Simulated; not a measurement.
# Ag2O2Ni, HSE06: a self-consistent calculation at fixed positions

Program: an electronic-structure code (development build), plane waves with its own PAW datasets. The cell is strained, with displaced atoms. It was generated, and needn't be a real material.

## Input

Lengths are in Å, energies in eV and positions fractional. Keys for the starting density, mixing and convergence are left out.

```yaml
crystal:
  lattice:
    - [2.958831, -0.006253, -0.019978]
    - [-1.484831, 2.573827, -0.012674]
    - [-1.536261, 0.787929, 8.10524]
  atoms:
    - { symbol: Ag, position: [0.178199, 0.692463, 0.625899], spin: 0.0 }
    - { symbol: Ag, position: [0.742779, 0.162575, 0.34792], spin: 0.0 }
    - { symbol: O, position: [0.395204, 0.603657, 0.117002], spin: 0.0 }
    - { symbol: O, position: [0.565091, 0.418169, 0.90217], spin: 0.0 }
    - { symbol: Ni, position: [0.977131, 0.931334, 0.981325], spin: 2.0 }
kpoints:
  mp_grid: { grid: [7, 7, 3], shift: [0, 0, 0] }
magnetization:
  spin_polarized: true
scf:
  occupations: { method: fermi_dirac }
hamiltonian:
  pseudopotentials: { kind: paw }
  xc: hse06
basis:
  ecutwfc: 420
```

## Result

- Free energy: -22154.8403 eV per cell, -4430.9681 eV per atom (its zero depends on the PAW datasets)
- Energy extrapolated to zero smearing: -22154.8269 eV per cell
- Valence electrons: 68
- k-points at the start of the run: 74
- Spin: collinear
- Total spin moment of the cell: about 1.0 μB

Electrons near each atom are the smooth valence density's integral over a sphere (radii in Å: Ag 1.40, O 0.95, Ni 1.38). The spheres may overlap, only waves up to 11 Å⁻¹ are summed, and the values aren't ionic charges. The spin moments are the program's own, from other spheres that don't overlap.

| Atom | Electrons | Spin moment, μB |
|---|---|---|
| Ag 1 | 18.01 | 0.00 |
| Ag 2 | 18.01 | -0.01 |
| O 3 | 5.62 | -0.01 |
| O 4 | 5.98 | -0.01 |
| Ni 5 | 19.38 | 0.86 |

Long-wave Fourier components of the smooth valence density, as the integral over the cell of the density times exp(-iG·r), in electrons:

| h k l | d, Å | Re | Im |
|---|---|---|---|
| 0 0 1 | 8.101 | 3.20 | -0.44 |
| 0 0 2 | 4.051 | 11.8 | 2.37 |
| 0 0 3 | 2.700 | 27.8 | 9.94 |
| 0 1 0 | 2.561 | 6.48 | 6.52 |
| 1 -1 -1 | 2.556 | 17.9 | -7.80 |
| 1 0 0 | 2.540 | 9.79 | 2.07 |
| 1 0 -1 | 2.515 | -9.41 | -3.31 |
| 1 -1 0 | 2.512 | -5.38 | 1.46 |
| 0 1 1 | 2.506 | -7.35 | -2.59 |
| 0 1 -1 | 2.382 | 17.4 | 9.08 |
| 1 -1 -2 | 2.369 | 13.4 | -11.1 |
| 1 0 1 | 2.341 | 16.1 | 6.64 |
| 1 0 -2 | 2.284 | 32.0 | 1.07 |
| 1 -1 1 | 2.269 | 33.9 | -3.18 |

This state isn't known to be the ground state.
